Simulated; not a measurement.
# Ti2Pr2Ge2, a composed functional: a self-consistent calculation at fixed positions

Program: an electronic-structure code (development build), plane waves with its own PAW datasets. The cell is strained, with displaced atoms. It was generated, and needn't be a real material.

## Input

Lengths are in Å, energies in eV and positions fractional. Keys for the starting density, mixing and convergence are left out.

```yaml
crystal:
  lattice:
    - [4.174001, 0.002199, -0.002273]
    - [0.002199, 4.167827, 0.002457]
    - [-0.004346, 0.004699, 7.963676]
  atoms:
    - { symbol: Ti, position: [0.771442, 0.243045, 0.990808] }
    - { symbol: Ti, position: [0.256842, 0.772024, 0.00217] }
    - { symbol: Pr, position: [0.225367, 0.251659, 0.655865] }
    - { symbol: Pr, position: [0.751062, 0.760813, 0.360517] }
    - { symbol: Ge, position: [0.226593, 0.235063, 0.242856] }
    - { symbol: Ge, position: [0.767764, 0.751508, 0.754778] }
kpoints:
  mp_grid: { grid: [4, 4, 3], shift: [0.5, 0.5, 0.5] }
magnetization:
  spin_polarized: false
scf:
  occupations: { method: fermi_dirac }
  lower_state_search: "off"
hamiltonian:
  pseudopotentials: { kind: paw }
  xc:
    exchange: { pbe: { weight: 1.0, kappa: 0.62, mu: 0.1976 } }
    correlation: pbe
basis:
  ecutwfc: 420
```

## Result

- Free energy: -27362.0517 eV per cell, -4560.3420 eV per atom (its zero depends on the PAW datasets)
- Energy extrapolated to zero smearing: -27361.5679 eV per cell
- Valence electrons: 78
- k-points at the start of the run: 24
- Spin: not polarised

Electrons near each atom are the smooth valence density's integral over a sphere (radii in Å: Ti 1.40, Pr 1.40, Ge 1.40). The spheres may overlap, only waves up to 11 Å⁻¹ are summed, and the values aren't ionic charges.

| Atom | Electrons |
|---|---|
| Ti 1 | 10.74 |
| Ti 2 | 10.71 |
| Pr 3 | 10.44 |
| Pr 4 | 10.43 |
| Ge 5 | 13.05 |
| Ge 6 | 13.11 |

Long-wave Fourier components of the smooth valence density, as its integral over the cell times exp(-iG·r), in electrons:

| h k l | d, Å | Re | Im |
|---|---|---|---|
| 0 0 1 | 7.964 | 9.52 | 1.20 |
| 1 0 0 | 4.174 | 5.13 | 0.07 |
| 0 1 0 | 4.168 | 3.33 | -0.06 |
| 0 0 2 | 3.982 | -9.18 | 0.90 |
| 1 0 -1 | 3.699 | 10.8 | -1.48 |
| 1 0 1 | 3.695 | -10.3 | -0.30 |
| 0 1 1 | 3.695 | -8.11 | -2.17 |
| 0 1 -1 | 3.691 | 10.8 | 0.55 |
| 1 1 0 | 2.951 | -15.5 | -3.45 |
| 1 -1 0 | 2.948 | 15.8 | 1.33 |
| 1 0 -2 | 2.883 | 10.1 | 1.53 |
| 0 1 2 | 2.881 | -10.0 | 1.29 |
| 1 0 2 | 2.880 | -14.3 | 0.17 |
| 0 1 -2 | 2.877 | 10.5 | 0.63 |

This state isn't known to be the ground state.
